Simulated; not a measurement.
# CdNi3N, r2SCAN: a self-consistent calculation at fixed positions

Program: an electronic-structure code (development build), plane waves with its own PAW datasets. The cell matches entry 1563188 of the Crystallography Open Database, at 0.973 times its volume per atom.

## Input

Lengths are in Å, energies in eV and positions fractional. Keys for the starting density, mixing and convergence are left out.

```yaml
crystal:
  lattice:
    - [3.813451, 0.0, 0.0]
    - [0.0, 3.813451, 0.0]
    - [0.0, 0.0, 3.813451]
  atoms:
    - { symbol: Cd, position: [0.0, 0.0, 0.0] }
    - { symbol: Ni, position: [0.0, 0.5, 0.5] }
    - { symbol: Ni, position: [0.5, 0.0, 0.5] }
    - { symbol: Ni, position: [0.5, 0.5, 0.0] }
    - { symbol: "N", position: [0.5, 0.5, 0.5] }
kpoints:
  mp_grid: { grid: [5, 5, 5], shift: [0.5, 0.5, 0.5] }
magnetization:
  spin_polarized: false
scf:
  occupations: { method: fermi_dirac }
  lower_state_search: "off"
hamiltonian:
  pseudopotentials: { kind: paw }
  xc: r2scan
basis:
  ecutwfc: 500
```

## Result

- Free energy: -26189.4127 eV per cell, -5237.8825 eV per atom (its zero depends on the PAW datasets)
- Energy extrapolated to zero smearing: -26189.3577 eV per cell
- Valence electrons: 79
- k-points at the start of the run: 10
- Spin: not polarised

Electrons near each atom are the smooth valence density's integral over a sphere (radii in Å: Cd 1.40, Ni 1.38, N 1.02). The spheres may overlap, only waves up to 11 Å⁻¹ are summed, and the values aren't ionic charges.

| Atom | Electrons |
|---|---|
| Cd 1 | 19.13 |
| Ni 2 | 18.27 |
| Ni 3 | 18.27 |
| Ni 4 | 18.27 |
| N 5 | 5.13 |

Long-wave Fourier components of the smooth valence density, as its integral over the cell times exp(-iG·r), in electrons:

| h k l | d, Å | Re | Im |
|---|---|---|---|
| 0 0 1 | 3.813 | -3.42 | 0.00 |
| 0 1 0 | 3.813 | -3.42 | 0.00 |
| 1 0 0 | 3.813 | -3.42 | 0.00 |
| 0 1 1 | 2.696 | 2.51 | 0.00 |
| 0 1 -1 | 2.696 | 2.51 | 0.00 |
| 1 0 1 | 2.696 | 2.51 | 0.00 |
| 1 0 -1 | 2.696 | 2.51 | 0.00 |
| 1 1 0 | 2.696 | 2.51 | 0.00 |
| 1 -1 0 | 2.696 | 2.51 | 0.00 |
| 1 1 1 | 2.202 | 41.9 | 0.00 |
| 1 1 -1 | 2.202 | 41.9 | 0.00 |
| 1 -1 1 | 2.202 | 41.9 | 0.00 |
| 1 -1 -1 | 2.202 | 41.9 | 0.00 |
| 0 0 2 | 1.907 | 40.9 | 0.00 |

This state isn't known to be the ground state.
